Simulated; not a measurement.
# YRh2Ge2, PBE: a self-consistent calculation at fixed positions

Program: an electronic-structure code (development build), plane waves with its own PAW datasets. The cell is a known structure type with other elements put in, then strained and with its atoms displaced. It was generated, and needn't be a real material.

## Input

Lengths are in Å, energies in eV and positions fractional. Keys for the starting density, mixing and convergence are left out.

```yaml
crystal:
  lattice:
    - [0.004707, 4.119833, 0.02481]
    - [4.087062, 0.004707, 0.012746]
    - [2.029997, 2.031345, -5.08299]
  atoms:
    - { symbol: "Y", position: [0.014036, 0.014681, 0.985812] }
    - { symbol: Rh, position: [0.752912, 0.224769, 0.526745] }
    - { symbol: Rh, position: [0.238833, 0.781158, 0.504402] }
    - { symbol: Ge, position: [0.327275, 0.406699, 0.269989] }
    - { symbol: Ge, position: [0.632615, 0.622722, 0.75832] }
kpoints:
  mp_grid: { grid: [5, 5, 4], shift: [0.5, 0.5, 0.0] }
magnetization:
  spin_polarized: false
scf:
  occupations: { method: cold, width: 0.0789 }
  lower_state_search: "off"
hamiltonian:
  pseudopotentials: { kind: paw }
  xc: pbe
basis:
  ecutwfc: 420
```

## Result

- Free energy: -25248.1677 eV per cell, -5049.6335 eV per atom (its zero depends on the PAW datasets)
- Energy extrapolated to zero smearing: -25248.1671 eV per cell
- Valence electrons: 73
- k-points at the start of the run: 51
- Spin: not polarised

Electrons near each atom are the smooth valence density's integral over a sphere (radii in Å: Y 1.40, Rh 1.40, Ge 1.40). The spheres may overlap, only waves up to 11 Å⁻¹ are summed, and the values aren't ionic charges.

| Atom | Electrons |
|---|---|
| Y 1 | 8.87 |
| Rh 2 | 16.62 |
| Rh 3 | 16.59 |
| Ge 4 | 13.53 |
| Ge 5 | 13.56 |

Long-wave Fourier components of the smooth valence density, as its integral over the cell times exp(-iG·r), in electrons:

| h k l | d, Å | Re | Im |
|---|---|---|---|
| 0 0 1 | 5.101 | -21.3 | 3.61 |
| 1 0 0 | 3.836 | -4.67 | -2.14 |
| 1 0 1 | 3.804 | -13.6 | -0.43 |
| 0 1 0 | 3.802 | -5.80 | 0.87 |
| 0 1 1 | 3.786 | -8.89 | 2.65 |
| 1 1 1 | 2.905 | 3.14 | 0.39 |
| 1 -1 0 | 2.898 | 2.42 | 3.08 |
| 1 0 -1 | 2.638 | 19.5 | 2.47 |
| 0 1 -1 | 2.622 | 11.4 | -1.21 |
| 1 0 2 | 2.607 | 19.0 | -0.78 |
| 0 1 2 | 2.606 | 19.0 | -3.66 |
| 0 0 2 | 2.551 | 4.63 | 0.34 |
| 1 1 0 | 2.538 | 21.0 | -0.66 |
| 1 -1 -1 | 2.524 | 16.7 | 0.52 |

This state isn't known to be the ground state.
